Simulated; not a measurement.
# RhLa2In8, PBE: a self-consistent calculation at fixed positions

Program: an electronic-structure code (development build), plane waves with its own PAW datasets. The cell matches entry 4000241 of the Crystallography Open Database, at 1.038 times its volume per atom.

## Input

Lengths are in Å, energies in eV and positions fractional. Keys for the starting density, mixing and convergence are left out.

```yaml
crystal:
  lattice:
    - [4.756373, 0.0, 0.0]
    - [0.0, 4.756373, 0.0]
    - [0.0, 0.0, 12.497376]
  atoms:
    - { symbol: Rh, position: [0.0, 0.0, 0.0] }
    - { symbol: La, position: [0.0, 0.0, 0.30627] }
    - { symbol: La, position: [0.0, 0.0, 0.69373] }
    - { symbol: In, position: [0.5, 0.0, 0.5] }
    - { symbol: In, position: [0.0, 0.5, 0.5] }
    - { symbol: In, position: [0.5, 0.0, 0.11788] }
    - { symbol: In, position: [0.0, 0.5, 0.11788] }
    - { symbol: In, position: [0.5, 0.0, 0.88212] }
    - { symbol: In, position: [0.0, 0.5, 0.88212] }
    - { symbol: In, position: [0.5, 0.5, 0.30368] }
    - { symbol: In, position: [0.5, 0.5, 0.69632] }
kpoints:
  mp_grid: { grid: [4, 4, 2], shift: [0.5, 0.5, 0.0] }
magnetization:
  spin_polarized: false
scf:
  occupations: { method: gaussian, width: 0.1929 }
  lower_state_search: "off"
hamiltonian:
  pseudopotentials: { kind: paw }
  xc: pbe
basis:
  ecutwfc: 420
```

## Result

- Free energy: -63691.0848 eV per cell, -5790.0986 eV per atom (its zero depends on the PAW datasets)
- Energy extrapolated to zero smearing: -63691.0230 eV per cell
- Valence electrons: 143
- k-points at the start of the run: 6
- Spin: not polarised

Electrons near each atom are the smooth valence density's integral over a sphere (radii in Å: Rh 1.40, La 1.40, In 1.40). The spheres may overlap, only waves up to 11 Å⁻¹ are summed, and the values aren't ionic charges.

| Atom | Electrons |
|---|---|
| Rh 1 | 16.25 |
| La 2 | 8.26 |
| La 3 | 8.26 |
| In 4 | 11.42 |
| In 5 | 11.42 |
| In 6 | 11.48 |
| In 7 | 11.48 |
| In 8 | 11.48 |
| In 9 | 11.48 |
| In 10 | 11.44 |
| In 11 | 11.44 |

Long-wave Fourier components of the smooth valence density, as its integral over the cell times exp(-iG·r), in electrons:

| h k l | d, Å | Re | Im |
|---|---|---|---|
| 0 0 1 | 12.497 | 13.0 | 0.00 |
| 0 0 2 | 6.249 | 11.3 | 0.00 |
| 0 1 0 | 4.756 | 7.86 | 0.00 |
| 1 0 0 | 4.756 | 7.86 | 0.00 |
| 0 1 1 | 4.445 | 15.7 | 0.00 |
| 0 1 -1 | 4.445 | 15.7 | 0.00 |
| 1 0 1 | 4.445 | 15.7 | 0.00 |
| 1 0 -1 | 4.445 | 15.7 | 0.00 |
| 0 0 3 | 4.166 | -1.78 | 0.00 |
| 0 1 2 | 3.785 | 18.3 | 0.00 |
| 0 1 -2 | 3.785 | 18.3 | 0.00 |
| 1 0 2 | 3.785 | 18.3 | 0.00 |
| 1 0 -2 | 3.785 | 18.3 | 0.00 |
| 1 1 0 | 3.363 | -12.1 | 0.00 |

This state isn't known to be the ground state.
